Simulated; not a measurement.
# SnPt3, r2SCAN with spin-orbit coupling: a self-consistent calculation at fixed positions

Program: an electronic-structure code (development build), plane waves with its own PAW datasets. The cell is a known structure type with other elements put in, then strained and with its atoms displaced. It was generated, and needn't be a real material.

## Input

Lengths are in Å, energies in eV and positions fractional. Keys for the starting density, mixing and convergence are left out.

```yaml
crystal:
  lattice:
    - [4.044919, -0.015924, 0.02328]
    - [-0.015924, 4.008595, -0.026517]
    - [0.02328, -0.026517, 4.00452]
  atoms:
    - { symbol: Sn, position: [0.004392, 0.939468, 0.012878] }
    - { symbol: Pt, position: [0.039745, 0.518668, 0.529822] }
    - { symbol: Pt, position: [0.448007, 0.003509, 0.449849] }
    - { symbol: Pt, position: [0.546758, 0.493658, 0.988317] }
kpoints:
  mp_grid: { grid: [5, 5, 5], shift: [0.5, 0.0, 0.5] }
magnetization:
  noncollinear: true
  spin_orbit: true
scf:
  occupations: { method: gaussian, width: 0.0134 }
hamiltonian:
  pseudopotentials: { kind: paw_fr }
  xc: r2scan
basis:
  ecutwfc: 500
```

## Result

- Free energy: -43564.7299 eV per cell, -10891.1825 eV per atom (its zero depends on the PAW datasets)
- Energy extrapolated to zero smearing: -43564.7298 eV per cell
- Valence electrons: 68
- k-points at the start of the run: 63
- Spin: spinor wavefunctions, with every site's spin moment under 0.01 μB

Electrons near each atom are the smooth valence density's integral over a sphere (radii in Å: Sn 1.40, Pt 1.40). The spheres may overlap, only waves up to 11 Å⁻¹ are summed, and the values aren't ionic charges.

| Atom | Electrons |
|---|---|
| Sn 1 | 12.55 |
| Pt 2 | 17.23 |
| Pt 3 | 17.21 |
| Pt 4 | 17.15 |

Long-wave Fourier components of the smooth valence density, as its integral over the cell times exp(-iG·r), in electrons:

| h k l | d, Å | Re | Im |
|---|---|---|---|
| 1 0 0 | 4.045 | -2.61 | -4.03 |
| 0 1 0 | 4.008 | -4.09 | 4.48 |
| 0 0 1 | 4.004 | -2.63 | -1.50 |
| 1 0 1 | 2.862 | -3.52 | 12.1 |
| 1 -1 0 | 2.858 | -3.10 | -8.75 |
| 0 1 -1 | 2.852 | -2.84 | 8.01 |
| 1 1 0 | 2.836 | -2.22 | 0.66 |
| 1 0 -1 | 2.829 | -1.88 | 4.87 |
| 0 1 1 | 2.814 | -2.87 | -4.96 |
| 1 -1 1 | 2.346 | 27.7 | -2.59 |
| 1 1 -1 | 2.316 | 29.3 | -1.50 |
| 1 1 1 | 2.313 | 27.2 | 0.67 |
| 1 -1 -1 | 2.307 | 29.2 | -4.44 |
| 2 0 0 | 2.022 | 21.5 | -3.07 |

This state isn't known to be the ground state.
